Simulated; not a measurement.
# Ca2Cu2F8, PBE +U: a self-consistent calculation at fixed positions

Program: an electronic-structure code (development build), plane waves with its own PAW datasets. The cell matches entry 1534090 of the Crystallography Open Database, at 1.008 times its volume per atom.

## Input

Lengths are in Å, energies in eV and positions fractional. Keys for the starting density, mixing and convergence are left out.

```yaml
crystal:
  lattice:
    - [-2.69558412, 2.69558412, 5.17359644]
    - [2.69558412, -2.69558412, 5.17359644]
    - [2.69558412, 2.69558412, -5.17359644]
  atoms:
    - { symbol: Ca, position: [0.25, 0.25, 0.0], spin: 0.0 }
    - { symbol: Ca, position: [0.75, 0.75, 0.0], spin: 0.0 }
    - { symbol: Cu, position: [0.5, 0.0, 0.5], spin: 1.0 }
    - { symbol: Cu, position: [0.0, 0.5, 0.5], spin: -1.0 }
    - { symbol: F, position: [0.8038, 0.3038, 0.8514], spin: 0.0 }
    - { symbol: F, position: [0.3038, 0.4524, 0.5], spin: 0.0 }
    - { symbol: F, position: [0.4524, 0.9524, 0.1486], spin: 0.0 }
    - { symbol: F, position: [0.9524, 0.8038, 0.5], spin: 0.0 }
    - { symbol: F, position: [0.6962, 0.5476, 0.5], spin: 0.0 }
    - { symbol: F, position: [0.1962, 0.6962, 0.1486], spin: 0.0 }
    - { symbol: F, position: [0.0476, 0.1962, 0.5], spin: 0.0 }
    - { symbol: F, position: [0.5476, 0.0476, 0.8514], spin: 0.0 }
kpoints:
  mp_grid: { grid: [4, 4, 5], shift: [0.0, 0.0, 0.0] }
magnetization:
  spin_polarized: true
scf:
  occupations: { method: fermi_dirac, width: 0.0221 }
hamiltonian:
  pseudopotentials: { kind: paw }
  xc: pbe
  hubbard:
    projectors: all-electron-ortho-atomic
    sites: [{ species: Cu, l: d, u: 3.01, j: 0.74 }]
total_charge: 1
basis:
  ecutwfc: 420
```

## Result

- Free energy: -23365.3310 eV per cell, -1947.1109 eV per atom (its zero depends on the PAW datasets)
- Energy extrapolated to zero smearing: -23365.3254 eV per cell
- Valence electrons: 113
- k-points at the start of the run: 42 (the crystal's symmetry wasn't imposed)
- Spin: collinear
- Total spin moment of the cell: about 0.0 μB

Electrons near each atom are the smooth valence density's integral over a sphere (radii in Å: Ca 1.40, Cu 1.40, F 0.96). The spheres may overlap, only waves up to 11 Å⁻¹ are summed, and the values aren't ionic charges. The spin moments are the program's own, from other spheres that don't overlap.

| Atom | Electrons | Spin moment, μB |
|---|---|---|
| Ca 1 | 8.51 | 0.00 |
| Ca 2 | 8.51 | 0.00 |
| Cu 3 | 18.92 | 0.43 |
| Cu 4 | 18.92 | -0.43 |
| F 5 | 6.68 | 0.00 |
| F 6 | 6.68 | -0.04 |
| F 7 | 6.68 | 0.04 |
| F 8 | 6.68 | 0.00 |
| F 9 | 6.68 | -0.04 |
| F 10 | 6.68 | 0.00 |
| F 11 | 6.68 | 0.00 |
| F 12 | 6.68 | 0.04 |

Long-wave Fourier components of the smooth valence density, as its integral over the cell times exp(-iG·r), in electrons:

| h k l | d, Å | Re | Im |
|---|---|---|---|
| 1 1 -1 | 5.174 | 16.2 | 0.00 |
| 0 0 1 | 3.812 | -27.8 | 0.00 |
| 1 -1 0 | 3.812 | -27.8 | 0.00 |
| 0 2 -1 | 3.069 | -40.0 | 0.00 |
| 1 1 0 | 3.069 | -40.0 | 0.00 |
| 1 1 -2 | 3.069 | -40.0 | 0.00 |
| 2 0 -1 | 3.069 | -40.0 | 0.00 |
| 1 -1 1 | 2.696 | 13.1 | 0.00 |
| 1 -1 -1 | 2.696 | 13.1 | 0.00 |
| 2 2 -2 | 2.587 | -3.30 | 0.00 |
| 0 2 0 | 2.391 | 17.2 | 0.00 |
| 0 2 -2 | 2.391 | 17.2 | 0.00 |
| 2 0 0 | 2.391 | 17.2 | 0.00 |
| 2 0 -2 | 2.391 | 17.2 | 0.00 |

This state isn't known to be the ground state.
